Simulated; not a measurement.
# CuCa3C4, a composed functional +U: a self-consistent calculation at fixed positions

Program: an electronic-structure code (development build), plane waves with its own PAW datasets. The cell is a known structure type with other elements put in, then strained and with its atoms displaced. It was generated, and needn't be a real material.

## Input

Lengths are in Å, energies in eV and positions fractional. Keys for the starting density, mixing and convergence are left out.

```yaml
crystal:
  lattice:
    - [-0.025357, 4.728607, 0.018192]
    - [3.58056, -0.019495, 0.01424]
    - [1.752037, 2.329447, -6.453828]
  atoms:
    - { symbol: Cu, position: [0.005543, 0.53549, 0.987489] }
    - { symbol: Ca, position: [0.537909, 0.974559, 0.005443] }
    - { symbol: Ca, position: [0.757255, 0.727434, 0.389443] }
    - { symbol: Ca, position: [0.191667, 0.220372, 0.623921] }
    - { symbol: C, position: [0.407384, 0.640203, 0.752624] }
    - { symbol: C, position: [0.768476, 0.606898, 0.776687] }
    - { symbol: C, position: [0.530848, 0.365166, 0.242348] }
    - { symbol: C, position: [0.227283, 0.405029, 0.244986] }
kpoints:
  mp_grid: { grid: [4, 5, 3], shift: [0.5, 0.5, 0.0] }
magnetization:
  spin_polarized: false
scf:
  occupations: { method: cold, width: 0.1042 }
  lower_state_search: "off"
hamiltonian:
  pseudopotentials: { kind: paw }
  xc: { exchange: slater, correlation: lyp }
  hubbard:
    projectors: all-electron-ortho-atomic
    sites: [{ species: Cu, l: d, u_eff: 5.81 }]
basis:
  ecutwfc: 420
```

## Result

- Free energy: -12729.2534 eV per cell, -1591.1567 eV per atom (its zero depends on the PAW datasets)
- Energy extrapolated to zero smearing: -12729.2527 eV per cell
- Valence electrons: 65
- k-points at the start of the run: 30
- Spin: not polarised

Electrons near each atom are the smooth valence density's integral over a sphere (radii in Å: Cu 1.40, Ca 1.40, C 1.06). The spheres may overlap, only waves up to 11 Å⁻¹ are summed, and the values aren't ionic charges.

| Atom | Electrons |
|---|---|
| Cu 1 | 18.89 |
| Ca 2 | 8.90 |
| Ca 3 | 8.70 |
| Ca 4 | 8.80 |
| C 5 | 3.60 |
| C 6 | 3.58 |
| C 7 | 3.99 |
| C 8 | 3.86 |

Eigenvalues of the Hubbard occupation matrices (for one spin):

- Cu 1 3d: 0.94 0.97 0.98 0.98 0.99

Long-wave Fourier components of the smooth valence density, as its integral over the cell times exp(-iG·r), in electrons:

| h k l | d, Å | Re | Im |
|---|---|---|---|
| 0 0 1 | 6.470 | 14.6 | 1.69 |
| 1 0 0 | 4.452 | 7.57 | 0.53 |
| 1 0 1 | 4.430 | 13.0 | 4.42 |
| 0 1 0 | 3.458 | -16.4 | 4.70 |
| 0 1 1 | 3.444 | -8.60 | 4.45 |
| 0 0 2 | 3.235 | 12.1 | 2.30 |
| 1 0 -1 | 3.199 | 2.48 | -2.39 |
| 1 0 2 | 3.174 | 0.84 | 3.96 |
| 1 -1 0 | 2.869 | -4.95 | -0.27 |
| 1 1 1 | 2.840 | -5.36 | 5.87 |
| 0 1 -1 | 2.766 | -9.92 | 3.58 |
| 0 1 2 | 2.744 | -13.6 | 0.22 |
| 1 -1 1 | 2.625 | -26.2 | -2.06 |
| 1 -1 -1 | 2.621 | -23.8 | 0.36 |

This state isn't known to be the ground state.
